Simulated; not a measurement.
# SiMn3, PBE with spin-orbit coupling: a self-consistent calculation at fixed positions

Program: an electronic-structure code (development build), plane waves with its own PAW datasets. The cell is a known structure type with other elements put in, at an estimated volume. It was generated, and needn't be a real material.

## Input

Lengths are in Å, energies in eV and positions fractional. Keys for the starting density, mixing and convergence are left out.

```yaml
crystal:
  lattice:
    - [4.04243, 0.0, 0.0]
    - [0.0, 4.04243, 0.0]
    - [0.0, 0.0, 4.04243]
  atoms:
    - { symbol: Si, position: [0.0, 0.0, 0.0] }
    - { symbol: Mn, position: [0.0, 0.5, 0.5], spin: 4.5, spin_axis: [0.0, 0.0, 1.0] }
    - { symbol: Mn, position: [0.5, 0.0, 0.5], spin: -4.5, spin_axis: [0.0, 0.0, 1.0] }
    - { symbol: Mn, position: [0.5, 0.5, 0.0], spin: 4.5, spin_axis: [0.0, 0.0, 1.0] }
kpoints:
  mp_grid: { grid: [5, 5, 5], shift: [0.0, 0.0, 0.0] }
magnetization:
  noncollinear: true
  spin_orbit: true
scf:
  occupations: { method: cold, width: 0.0679 }
hamiltonian:
  pseudopotentials: { kind: paw_fr }
  xc: pbe
basis:
  ecutwfc: 420
```

## Result

- Free energy: -12331.8595 eV per cell, -3082.9649 eV per atom (its zero depends on the PAW datasets)
- Energy extrapolated to zero smearing: -12331.8596 eV per cell
- Valence electrons: 49
- k-points at the start of the run: 27
- Spin: spinor wavefunctions
- Total spin moment of the cell: about (0.0, 0.0, 3.2) μB

Electrons near each atom are the smooth valence density's integral over a sphere (radii in Å: Si 1.40, Mn 1.40). The spheres may overlap, only waves up to 11 Å⁻¹ are summed, and the values aren't ionic charges. The spin moments are the program's own, under a smooth weight round each atom that overlaps its neighbours', so an atom can show some of a neighbour's spin and they needn't add up to the total.

| Atom | Electrons | Spin moment (x, y, z), μB |
|---|---|---|
| Si 1 | 3.13 | 0.00, 0.00, -0.02 |
| Mn 2 | 14.12 | 0.00, 0.00, 3.18 |
| Mn 3 | 14.10 | 0.00, 0.00, -3.39 |
| Mn 4 | 14.12 | 0.00, 0.00, 3.18 |

Long-wave Fourier components of the smooth valence density, as the integral over the cell of the density times exp(-iG·r), in electrons:

| h k l | d, Å | Re | Im |
|---|---|---|---|
| 0 0 1 | 4.042 | -10.0 | 0.00 |
| 0 1 0 | 4.042 | -10.1 | 0.00 |
| 1 0 0 | 4.042 | -10.0 | 0.00 |
| 0 1 1 | 2.858 | -9.10 | 0.00 |
| 0 1 -1 | 2.858 | -9.10 | 0.00 |
| 1 0 1 | 2.858 | -9.13 | 0.00 |
| 1 0 -1 | 2.858 | -9.13 | 0.00 |
| 1 1 0 | 2.858 | -9.10 | 0.00 |
| 1 -1 0 | 2.858 | -9.10 | 0.00 |
| 1 1 1 | 2.334 | 26.2 | 0.00 |
| 1 1 -1 | 2.334 | 26.2 | 0.00 |
| 1 -1 1 | 2.334 | 26.2 | 0.00 |
| 1 -1 -1 | 2.334 | 26.2 | 0.00 |
| 0 0 2 | 2.021 | 22.6 | 0.00 |

A later search on this cell and these settings reached a state 74 meV per atom lower, so the state above isn't the ground state.
